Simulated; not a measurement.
# Ba4Sb4Zn2, r2SCAN: a self-consistent calculation at fixed positions

Program: an electronic-structure code (development build), plane waves with its own PAW datasets. The cell is a slab in vacuum. It was generated, and needn't be a real material.

## Input

Lengths are in Å, energies in eV and positions fractional. Keys for the starting density, mixing and convergence are left out.

```yaml
crystal:
  lattice:
    - [8.690671, 0.0, 0.0]
    - [2.873173, -6.441284, 0.0]
    - [0.0, 0.0, 16.807963]
  atoms:
    - { symbol: Ba, position: [0.382388, 0.786979, 0.28164] }
    - { symbol: Ba, position: [0.029966, 0.450069, 0.17944] }
    - { symbol: Ba, position: [0.666795, 0.143049, 0.06847] }
    - { symbol: Ba, position: [0.228177, 0.883665, 0.036006] }
    - { symbol: Sb, position: [0.991806, 0.986652, 0.213689] }
    - { symbol: Sb, position: [0.502747, 0.232344, 0.292317] }
    - { symbol: Sb, position: [0.805269, 0.56446, 0.348617] }
    - { symbol: Sb, position: [0.659263, 0.674211, 0.136359] }
    - { symbol: Zn, position: [0.740825, 0.806667, 0.23108] }
    - { symbol: Zn, position: [0.759861, 0.393561, 0.253605] }
kpoints:
  mp_grid: { grid: [3, 3, 1], shift: [0.0, 0.0, 0.0] }
magnetization:
  spin_polarized: false
scf:
  occupations: { method: fermi_dirac }
  lower_state_search: "off"
hamiltonian:
  pseudopotentials: { kind: paw }
  xc: r2scan
basis:
  ecutwfc: 500
```

## Result

- Free energy: -56505.6328 eV per cell, -5650.5633 eV per atom (its zero depends on the PAW datasets)
- Energy extrapolated to zero smearing: -56505.5116 eV per cell
- Valence electrons: 124
- k-points at the start of the run: 5
- Spin: not polarised

Electrons near each atom are the smooth valence density's integral over a sphere (radii in Å: Ba 1.40, Sb 1.40, Zn 1.40). The spheres may overlap, only waves up to 11 Å⁻¹ are summed, and the values aren't ionic charges.

| Atom | Electrons |
|---|---|
| Ba 1 | 7.37 |
| Ba 2 | 7.46 |
| Ba 3 | 7.31 |
| Ba 4 | 7.30 |
| Sb 5 | 13.16 |
| Sb 6 | 13.00 |
| Sb 7 | 13.43 |
| Sb 8 | 13.56 |
| Zn 9 | 11.83 |
| Zn 10 | 11.75 |

Long-wave Fourier components of the smooth valence density, as its integral over the cell times exp(-iG·r), in electrons:

| h k l | d, Å | Re | Im |
|---|---|---|---|
| 0 0 1 | 16.808 | 21.6 | -99.6 |
| 0 0 2 | 8.404 | -53.6 | -15.4 |
| 1 0 0 | 7.937 | -3.66 | 40.2 |
| 1 0 1 | 7.177 | 37.6 | 1.92 |
| 1 0 -1 | 7.177 | -35.7 | -1.50 |
| 1 1 0 | 6.450 | -3.78 | -17.2 |
| 0 1 0 | 6.441 | -3.86 | 12.4 |
| 1 1 1 | 6.021 | -6.39 | 3.58 |
| 1 1 -1 | 6.021 | 19.6 | -7.58 |
| 0 1 1 | 6.015 | 20.5 | 13.4 |
| 0 1 -1 | 6.015 | 3.67 | 0.50 |
| 1 0 2 | 5.770 | 1.90 | -30.3 |
| 1 0 -2 | 5.770 | -5.80 | -18.1 |
| 0 0 3 | 5.603 | 3.53 | 25.0 |

This state isn't known to be the ground state.
